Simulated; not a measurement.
# Cs2TeO4, r2SCAN: a self-consistent calculation at fixed positions

Program: an electronic-structure code (development build), plane waves with its own PAW datasets. The cell is a known structure type with other elements put in, at an estimated volume. It was generated, and needn't be a real material.

## Input

Lengths are in Å, energies in eV and positions fractional. Keys for the starting density, mixing and convergence are left out.

```yaml
crystal:
  lattice:
    - [0.0, 4.358814, 0.0]
    - [4.358814, 0.0, 0.0]
    - [2.179407, 2.179407, -7.151337]
  atoms:
    - { symbol: Cs, position: [0.3538, 0.3538, 0.2924] }
    - { symbol: Cs, position: [0.6462, 0.6462, 0.7076] }
    - { symbol: Te, position: [0.0, 0.0, 0.0] }
    - { symbol: O, position: [0.5, 0.0, 0.0] }
    - { symbol: O, position: [0.0, 0.5, 0.0] }
    - { symbol: O, position: [0.163, 0.163, 0.674] }
    - { symbol: O, position: [0.837, 0.837, 0.326] }
kpoints:
  mp_grid: { grid: [4, 4, 3], shift: [0.0, 0.0, 0.0] }
magnetization:
  spin_polarized: false
scf:
  occupations: { method: cold, width: 0.0789 }
  lower_state_search: "off"
hamiltonian:
  pseudopotentials: { kind: paw }
  xc: r2scan
basis:
  ecutwfc: 500
```

## Result

- Free energy: -20636.8175 eV per cell, -2948.1168 eV per atom (its zero depends on the PAW datasets)
- Energy extrapolated to zero smearing: -20636.8197 eV per cell
- Valence electrons: 58
- k-points at the start of the run: 17
- Spin: not polarised

Electrons near each atom are the smooth valence density's integral over a sphere (radii in Å: Cs 1.40, Te 1.40, O 0.95). The spheres may overlap, only waves up to 11 Å⁻¹ are summed, and the values aren't ionic charges.

| Atom | Electrons |
|---|---|
| Cs 1 | 6.73 |
| Cs 2 | 6.73 |
| Te 3 | 13.75 |
| O 4 | 5.61 |
| O 5 | 5.61 |
| O 6 | 5.42 |
| O 7 | 5.42 |

Long-wave Fourier components of the smooth valence density, as its integral over the cell times exp(-iG·r), in electrons:

| h k l | d, Å | Re | Im |
|---|---|---|---|
| 0 0 1 | 7.151 | 16.4 | 0.00 |
| 0 1 0 | 4.170 | 10.8 | 0.00 |
| 0 1 1 | 4.170 | 10.8 | 0.00 |
| 1 0 0 | 4.170 | 10.8 | 0.00 |
| 1 0 1 | 4.170 | 10.8 | 0.00 |
| 0 0 2 | 3.576 | 7.30 | 0.00 |
| 0 1 2 | 3.217 | 6.57 | 0.00 |
| 0 1 -1 | 3.217 | 6.57 | 0.00 |
| 1 0 2 | 3.217 | 6.57 | 0.00 |
| 1 0 -1 | 3.217 | 6.57 | 0.00 |
| 1 1 1 | 3.082 | 15.5 | 0.00 |
| 1 -1 0 | 3.082 | 15.5 | 0.00 |
| 1 1 0 | 2.830 | -5.23 | 0.00 |
| 1 1 2 | 2.830 | -5.23 | 0.00 |

This state isn't known to be the ground state.
